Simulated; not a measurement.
# NdO5FC3H3, r2SCAN: a self-consistent calculation at fixed positions

Program: an electronic-structure code (development build), plane waves with its own PAW datasets. The cell is a crystal's, with a point defect. It was generated, and needn't be a real material.

## Input

Lengths are in Å, energies in eV and positions fractional. Keys for the starting density, mixing and convergence are left out.

```yaml
crystal:
  lattice:
    - [5.234879, 3.072157, 1.3707]
    - [-5.356465, 3.314661, 1.298673]
    - [0.149221, -6.412102, 1.391758]
  atoms:
    - { symbol: Nd, position: [0.791788, 0.791467, 0.797119] }
    - { symbol: O, position: [0.209316, 0.212351, 0.465418] }
    - { symbol: O, position: [0.465091, 0.217938, 0.211779] }
    - { symbol: O, position: [0.206286, 0.45818, 0.194272] }
    - { symbol: O, position: [0.918745, 0.517651, 0.917697] }
    - { symbol: O, position: [0.920439, 0.927721, 0.52072] }
    - { symbol: F, position: [0.517355, 0.914604, 0.912085] }
    - { symbol: C, position: [0.183324, 0.63938, 0.18006] }
    - { symbol: C, position: [0.197457, 0.192653, 0.650673] }
    - { symbol: C, position: [0.638187, 0.185837, 0.181678] }
    - { symbol: H, position: [0.413104, 0.939715, 0.417281] }
    - { symbol: H, position: [0.404058, 0.397585, 0.920414] }
    - { symbol: H, position: [0.941387, 0.424336, 0.420473] }
kpoints:
  mp_grid: { grid: [5, 5, 5], shift: [0.0, 0.0, 0.0] }
magnetization:
  spin_polarized: false
scf:
  occupations: { method: fermi_dirac }
  lower_state_search: standard
hamiltonian:
  pseudopotentials: { kind: paw }
  xc: r2scan
total_charge: 1
basis:
  ecutwfc: 500
```

## Result

- Free energy: -11805.5614 eV per cell, -908.1201 eV per atom (its zero depends on the PAW datasets)
- Energy extrapolated to zero smearing: -11805.3555 eV per cell
- Valence electrons: 65
- k-points at the start of the run: 63
- Spin: not polarised

Electrons near each atom are the smooth valence density's integral over a sphere (radii in Å: Nd 1.40, O 0.95, F 0.96, C 1.06, H 0.66). The spheres may overlap, only waves up to 11 Å⁻¹ are summed, and the values aren't ionic charges.

| Atom | Electrons |
|---|---|
| Nd 1 | 11.21 |
| O 2 | 5.91 |
| O 3 | 5.95 |
| O 4 | 5.96 |
| O 5 | 5.94 |
| O 6 | 5.91 |
| F 7 | 6.94 |
| C 8 | 5.44 |
| C 9 | 5.35 |
| C 10 | 5.48 |
| H 11 | 0.85 |
| H 12 | 0.98 |
| H 13 | 0.82 |

Long-wave Fourier components of the smooth valence density, as its integral over the cell times exp(-iG·r), in electrons:

| h k l | d, Å | Re | Im |
|---|---|---|---|
| 0 1 -1 | 5.587 | 8.67 | 0.21 |
| 1 0 -1 | 5.370 | 8.05 | 0.64 |
| 1 -1 0 | 5.291 | 8.30 | 0.77 |
| 0 0 1 | 3.756 | 4.66 | 0.49 |
| 1 0 0 | 3.716 | 2.56 | -0.73 |
| 0 1 0 | 3.707 | 3.58 | -0.68 |
| 1 1 -2 | 3.199 | -8.20 | -0.15 |
| 1 -2 1 | 3.149 | -7.38 | -1.69 |
| 1 -1 1 | 3.106 | -15.5 | 9.09 |
| 1 1 -1 | 3.082 | -15.9 | 9.69 |
| 2 -1 -1 | 3.033 | -6.72 | 0.68 |
| 1 -1 -1 | 3.021 | -14.2 | -7.51 |
| 0 2 -2 | 2.793 | 16.8 | 0.22 |
| 0 1 -2 | 2.741 | 12.9 | -2.22 |

This state isn't known to be the ground state.
